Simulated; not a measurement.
# Ti3Se6Ni, PBE: a self-consistent calculation at fixed positions

Program: an electronic-structure code (development build), plane waves with its own PAW datasets. The cell is a known structure type with other elements put in, then strained and with its atoms displaced. It was generated, and needn't be a real material.

## Input

Lengths are in Å, energies in eV and positions fractional. Keys for the starting density, mixing and convergence are left out.

```yaml
crystal:
  lattice:
    - [6.103123, -0.009062, -0.000423]
    - [-3.059409, 5.292507, -0.002083]
    - [-3.054584, 1.76464, 5.894022]
  atoms:
    - { symbol: Ti, position: [0.294404, 0.690161, 0.979851] }
    - { symbol: Ti, position: [0.657522, 0.318068, 0.977114] }
    - { symbol: Se, position: [0.594596, 0.770999, 0.764275] }
    - { symbol: Se, position: [0.265025, 0.073079, 0.753186] }
    - { symbol: Se, position: [0.90571, 0.445689, 0.739106] }
    - { symbol: Se, position: [0.411386, 0.21854, 0.231294] }
    - { symbol: Se, position: [0.754123, 0.901185, 0.310089] }
    - { symbol: Se, position: [0.064231, 0.594776, 0.251277] }
    - { symbol: Ti, position: [0.014399, 0.028848, 0.989143] }
    - { symbol: Ni, position: [0.493507, 0.516312, 0.524429] }
kpoints:
  mp_grid: { grid: [4, 4, 3], shift: [0.0, 0.0, 0.5] }
magnetization:
  spin_polarized: false
scf:
  occupations: { method: fermi_dirac }
  lower_state_search: "off"
hamiltonian:
  pseudopotentials: { kind: paw }
  xc: pbe
basis:
  ecutwfc: 420
```

## Result

- Free energy: -46161.0371 eV per cell, -4616.1037 eV per atom (its zero depends on the PAW datasets)
- Energy extrapolated to zero smearing: -46160.9482 eV per cell
- Valence electrons: 150
- k-points at the start of the run: 26
- Spin: not polarised

Electrons near each atom are the smooth valence density's integral over a sphere (radii in Å: Ti 1.40, Se 1.40, Ni 1.38). The spheres may overlap, only waves up to 11 Å⁻¹ are summed, and the values aren't ionic charges.

| Atom | Electrons |
|---|---|
| Ti 1 | 11.21 |
| Ti 2 | 11.25 |
| Se 3 | 15.19 |
| Se 4 | 15.44 |
| Se 5 | 15.33 |
| Se 6 | 15.17 |
| Se 7 | 15.05 |
| Se 8 | 15.12 |
| Ti 9 | 11.17 |
| Ni 10 | 17.72 |

Long-wave Fourier components of the smooth valence density, as its integral over the cell times exp(-iG·r), in electrons:

| h k l | d, Å | Re | Im |
|---|---|---|---|
| 0 0 1 | 5.895 | 11.1 | 6.94 |
| 1 -1 -1 | 5.070 | -18.5 | -8.26 |
| 0 1 0 | 5.067 | -10.4 | 5.27 |
| 1 0 0 | 5.058 | -14.4 | 0.01 |
| 1 -1 0 | 4.542 | 9.86 | -7.35 |
| 0 1 1 | 4.537 | 13.9 | -9.39 |
| 1 0 -1 | 4.534 | 15.1 | -1.78 |
| 0 1 -1 | 3.393 | 14.7 | -2.44 |
| 1 -1 -2 | 3.393 | 24.9 | 10.2 |
| 1 0 1 | 3.389 | 11.5 | -11.1 |
| 1 -2 -1 | 3.057 | 6.78 | 5.25 |
| 2 -1 -1 | 3.052 | 3.82 | 5.02 |
| 1 1 0 | 3.049 | -3.90 | -1.08 |
| 0 0 2 | 2.947 | -27.4 | 6.71 |

This state isn't known to be the ground state.
